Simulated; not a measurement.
# Sn6Ni2Sr2, r2SCAN: a self-consistent calculation at fixed positions

Program: an electronic-structure code (development build), plane waves with its own PAW datasets. The cell is strained, with displaced atoms. It was generated, and needn't be a real material.

## Input

Lengths are in Å, energies in eV and positions fractional. Keys for the starting density, mixing and convergence are left out.

```yaml
crystal:
  lattice:
    - [-2.330609, 7.061201, 5.342367]
    - [4.709042, -0.015283, 0.040811]
    - [2.300042, 2.506888, -5.555855]
  atoms:
    - { symbol: Sn, position: [0.352833, 0.234618, 0.876588] }
    - { symbol: Sn, position: [0.852092, 0.259766, 0.348989] }
    - { symbol: Sn, position: [0.138582, 0.753607, 0.636581] }
    - { symbol: Sn, position: [0.629002, 0.73376, 0.132376] }
    - { symbol: Sn, position: [0.221024, 0.444345, 0.324299] }
    - { symbol: Sn, position: [0.736846, 0.442782, 0.860426] }
    - { symbol: Ni, position: [0.334801, 0.667713, 0.037069] }
    - { symbol: Ni, position: [0.833071, 0.680763, 0.527912] }
    - { symbol: Sr, position: [0.000585, 0.003876, 0.992059] }
    - { symbol: Sr, position: [0.487649, 0.009504, 0.487295] }
kpoints:
  mp_grid: { grid: [2, 4, 3], shift: [0.5, 0.0, 0.0] }
magnetization:
  spin_polarized: false
scf:
  occupations: { method: gaussian, width: 0.0648 }
  lower_state_search: "off"
hamiltonian:
  pseudopotentials: { kind: paw }
  xc: r2scan
basis:
  ecutwfc: 500
```

## Result

- Free energy: -55036.1646 eV per cell, -5503.6165 eV per atom (its zero depends on the PAW datasets)
- Energy extrapolated to zero smearing: -55036.1617 eV per cell
- Valence electrons: 140
- k-points at the start of the run: 12
- Spin: not polarised

Electrons near each atom are the smooth valence density's integral over a sphere (radii in Å: Sn 1.40, Ni 1.38, Sr 1.40). The spheres may overlap, only waves up to 11 Å⁻¹ are summed, and the values aren't ionic charges.

| Atom | Electrons |
|---|---|
| Sn 1 | 12.28 |
| Sn 2 | 12.29 |
| Sn 3 | 12.26 |
| Sn 4 | 12.28 |
| Sn 5 | 12.42 |
| Sn 6 | 12.34 |
| Ni 7 | 17.98 |
| Ni 8 | 17.73 |
| Sr 9 | 8.05 |
| Sr 10 | 8.02 |

Long-wave Fourier components of the smooth valence density, as the integral over the cell of the density times exp(-iG·r), in electrons:

| h k l | d, Å | Re | Im |
|---|---|---|---|
| 1 0 0 | 8.634 | 0.52 | -0.92 |
| 0 0 1 | 5.960 | 3.85 | -3.77 |
| 1 0 -1 | 5.518 | -24.2 | -18.1 |
| 1 0 1 | 4.459 | -19.9 | -12.6 |
| 0 1 0 | 4.357 | -21.6 | 20.1 |
| 2 0 0 | 4.317 | -31.0 | 22.1 |
| 1 -1 -1 | 4.305 | -26.9 | 15.3 |
| 1 -1 0 | 4.185 | -0.41 | -1.54 |
| 0 1 1 | 4.143 | -3.68 | 1.42 |
| 2 0 -1 | 3.942 | -1.26 | 0.12 |
| 1 1 0 | 3.650 | -0.32 | -2.02 |
| 2 -1 -1 | 3.616 | 0.16 | -1.34 |
| 2 -1 0 | 3.364 | 21.7 | -1.25 |
| 1 1 1 | 3.345 | 20.5 | -11.1 |

This state isn't known to be the ground state. Spin polarisation was switched off, and a magnetic state may lie much lower.
